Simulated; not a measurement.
# SnCu2Se4Cd, a composed functional: a self-consistent calculation at fixed positions

Program: an electronic-structure code (development build), plane waves with its own PAW datasets. The cell is a known structure type with other elements put in, then strained and with its atoms displaced. It was generated, and needn't be a real material.

## Input

Lengths are in Å, energies in eV and positions fractional. Keys for the starting density, mixing and convergence are left out.

```yaml
crystal:
  lattice:
    - [0.010701, 5.904364, 0.014041]
    - [5.87195, 0.010701, -0.008253]
    - [2.949261, 2.944032, -5.634395]
  atoms:
    - { symbol: Sn, position: [0.544664, 0.493484, 0.003519] }
    - { symbol: Cu, position: [0.213873, 0.74714, 0.53228] }
    - { symbol: Cu, position: [0.750932, 0.261741, 0.505115] }
    - { symbol: Se, position: [0.420743, 0.44314, 0.696029] }
    - { symbol: Se, position: [0.584354, 0.138978, 0.296444] }
    - { symbol: Se, position: [0.829226, 0.850389, 0.742283] }
    - { symbol: Se, position: [0.141225, 0.59953, 0.262676] }
    - { symbol: Cd, position: [0.958045, 0.992126, 0.985399] }
kpoints:
  mp_grid: { grid: [4, 4, 3], shift: [0.5, 0.0, 0.0] }
magnetization:
  spin_polarized: false
scf:
  occupations: { method: fermi_dirac }
  lower_state_search: "off"
hamiltonian:
  pseudopotentials: { kind: paw }
  xc: { exchange: r2scan, correlation: pbe }
basis:
  ecutwfc: 500
```

## Result

- Free energy: -49479.5609 eV per cell, -6184.9451 eV per atom (its zero depends on the PAW datasets)
- Energy extrapolated to zero smearing: -49479.5601 eV per cell
- Valence electrons: 136
- k-points at the start of the run: 24
- Spin: not polarised

Electrons near each atom are the smooth valence density's integral over a sphere (radii in Å: Sn 1.40, Cu 1.40, Se 1.40, Cd 1.40). The spheres may overlap, only waves up to 11 Å⁻¹ are summed, and the values aren't ionic charges.

| Atom | Electrons |
|---|---|
| Sn 1 | 12.61 |
| Cu 2 | 18.54 |
| Cu 3 | 18.57 |
| Se 4 | 15.11 |
| Se 5 | 15.27 |
| Se 6 | 15.49 |
| Se 7 | 15.09 |
| Cd 8 | 18.56 |

Long-wave Fourier components of the smooth valence density, as its integral over the cell times exp(-iG·r), in electrons:

| h k l | d, Å | Re | Im |
|---|---|---|---|
| 0 0 1 | 5.637 | -16.2 | 5.21 |
| 1 0 0 | 5.241 | 0.96 | 9.72 |
| 1 0 1 | 5.220 | 0.88 | 7.50 |
| 0 1 1 | 5.214 | -1.97 | 4.47 |
| 0 1 0 | 5.202 | -2.88 | 4.27 |
| 1 1 1 | 4.171 | -6.00 | 1.59 |
| 1 -1 0 | 4.156 | -6.36 | -1.80 |
| 1 1 0 | 3.355 | 52.3 | 47.4 |
| 1 -1 -1 | 3.354 | 55.3 | -37.2 |
| 1 1 2 | 3.351 | 50.9 | -44.2 |
| 1 -1 1 | 3.337 | 48.3 | 46.4 |
| 1 0 -1 | 3.177 | 13.1 | 5.32 |
| 0 1 2 | 3.169 | 15.3 | 5.52 |
| 1 0 2 | 3.163 | 2.26 | 8.57 |

This state isn't known to be the ground state.
